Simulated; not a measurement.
# Ni2LiSn, PBE: a self-consistent calculation at fixed positions

Program: an electronic-structure code (development build), plane waves with its own PAW datasets. The cell is strained, with displaced atoms. It was generated, and needn't be a real material.

## Input

Lengths are in Å, energies in eV and positions fractional. Keys for the starting density, mixing and convergence are left out.

```yaml
crystal:
  lattice:
    - [-0.073623, 3.042826, 3.018544]
    - [2.996162, -0.049224, 2.994145]
    - [2.966714, 2.98898, -0.019777]
  atoms:
    - { symbol: Ni, position: [0.224833, 0.262217, 0.30993], spin: 2.0 }
    - { symbol: Ni, position: [0.754605, 0.762185, 0.725905], spin: 2.0 }
    - { symbol: Li, position: [0.531738, 0.469335, 0.548794] }
    - { symbol: Sn, position: [0.982319, 0.073496, 0.933368] }
kpoints:
  mp_grid: { grid: [5, 5, 5], shift: [0.5, 0.0, 0.5] }
magnetization:
  spin_polarized: true
scf:
  occupations: { method: fermi_dirac }
hamiltonian:
  pseudopotentials: { kind: paw }
  xc: pbe
basis:
  ecutwfc: 420
```

## Result

- Free energy: -17908.2505 eV per cell, -4477.0626 eV per atom (its zero depends on the PAW datasets)
- Energy extrapolated to zero smearing: -17908.2091 eV per cell
- Valence electrons: 53
- k-points at the start of the run: 63
- Spin: collinear, with every site's spin moment under 0.01 μB

Electrons near each atom are the smooth valence density's integral over a sphere (radii in Å: Ni 1.38, Li 1.40, Sn 1.40). The spheres may overlap, only waves up to 11 Å⁻¹ are summed, and the values aren't ionic charges.

| Atom | Electrons |
|---|---|
| Ni 1 | 17.80 |
| Ni 2 | 17.65 |
| Li 3 | 3.21 |
| Sn 4 | 12.68 |

Long-wave Fourier components of the smooth valence density, as its integral over the cell times exp(-iG·r), in electrons:

| h k l | d, Å | Re | Im |
|---|---|---|---|
| 1 0 0 | 3.551 | 9.95 | 1.62 |
| 0 1 0 | 3.513 | 6.21 | -4.52 |
| 0 0 1 | 3.468 | -1.22 | 5.21 |
| 1 1 1 | 3.438 | 12.0 | 0.64 |
| 1 0 1 | 3.039 | -18.2 | 4.59 |
| 0 1 1 | 3.017 | -15.8 | 4.43 |
| 1 1 0 | 3.016 | -17.6 | -2.55 |
| 1 -1 0 | 2.178 | 28.4 | 5.69 |
| 1 0 -1 | 2.149 | 27.4 | 2.12 |
| 2 1 1 | 2.142 | 29.0 | -1.06 |
| 0 1 -1 | 2.139 | 26.3 | -2.82 |
| 1 2 1 | 2.118 | 27.9 | -6.66 |
| 1 1 2 | 2.106 | 25.4 | -2.96 |
| 2 0 1 | 1.851 | 4.16 | 3.77 |

This state isn't known to be the ground state.
